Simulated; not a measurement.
# Fe2K2S4, a composed functional: a self-consistent calculation at fixed positions

Program: an electronic-structure code (development build), plane waves with its own PAW datasets. The cell matches entry 1008695 of the Crystallography Open Database, at 0.980 times its volume per atom.

## Input

Lengths are in Å, energies in eV and positions fractional. Keys for the starting density, mixing and convergence are left out.

```yaml
crystal:
  lattice:
    - [3.51745007, 5.62682743, 0.0]
    - [3.51745007, -5.62682743, 0.0]
    - [2.11431431, 0.0, -4.93306231]
  atoms:
    - { symbol: Fe, position: [0.002, 0.998, 0.75] }
    - { symbol: Fe, position: [0.998, 0.002, 0.25] }
    - { symbol: K, position: [0.359, 0.641, 0.75] }
    - { symbol: K, position: [0.641, 0.359, 0.25] }
    - { symbol: S, position: [0.295, 0.077, 0.877] }
    - { symbol: S, position: [0.923, 0.705, 0.623] }
    - { symbol: S, position: [0.705, 0.923, 0.123] }
    - { symbol: S, position: [0.077, 0.295, 0.377] }
kpoints:
  mp_grid: { grid: [3, 3, 4], shift: [0.0, 0.0, 0.0] }
magnetization:
  spin_polarized: false
scf:
  occupations: { method: fermi_dirac, width: 0.0278 }
  lower_state_search: "off"
hamiltonian:
  pseudopotentials: { kind: paw }
  xc: { exchange: r2scan, correlation: pbe }
basis:
  ecutwfc: 500
```

## Result

- Free energy: -15684.5039 eV per cell, -1960.5630 eV per atom (its zero depends on the PAW datasets)
- Energy extrapolated to zero smearing: -15684.4910 eV per cell
- Valence electrons: 74
- k-points at the start of the run: 14
- Spin: not polarised

Electrons near each atom are the smooth valence density's integral over a sphere (radii in Å: Fe 1.40, K 1.40, S 1.32). The spheres may overlap, only waves up to 11 Å⁻¹ are summed, and the values aren't ionic charges.

| Atom | Electrons |
|---|---|
| Fe 1 | 16.29 |
| Fe 2 | 16.29 |
| K 3 | 7.83 |
| K 4 | 7.83 |
| S 5 | 5.47 |
| S 6 | 5.47 |
| S 7 | 5.47 |
| S 8 | 5.47 |

Long-wave Fourier components of the smooth valence density, as its integral over the cell times exp(-iG·r), in electrons:

| h k l | d, Å | Re | Im |
|---|---|---|---|
| 1 -1 0 | 5.627 | 29.6 | 0.00 |
| 0 1 0 | 5.606 | 25.2 | 0.00 |
| 1 0 0 | 5.606 | 25.2 | 0.00 |
| 0 1 1 | 4.555 | -6.45 | 0.00 |
| 1 0 1 | 4.555 | 6.45 | 0.00 |
| 1 -1 1 | 3.709 | -1.23 | 0.00 |
| 1 -1 -1 | 3.709 | 1.23 | 0.00 |
| 1 -2 0 | 3.245 | 31.0 | 0.00 |
| 2 -1 0 | 3.245 | 31.0 | 0.00 |
| 1 1 0 | 3.233 | 26.3 | 0.00 |
| 0 1 -1 | 3.201 | 15.5 | 0.00 |
| 1 0 -1 | 3.201 | -15.5 | 0.00 |
| 1 -2 -1 | 2.996 | -2.05 | 0.00 |
| 2 -1 1 | 2.996 | 2.05 | 0.00 |

This state isn't known to be the ground state.
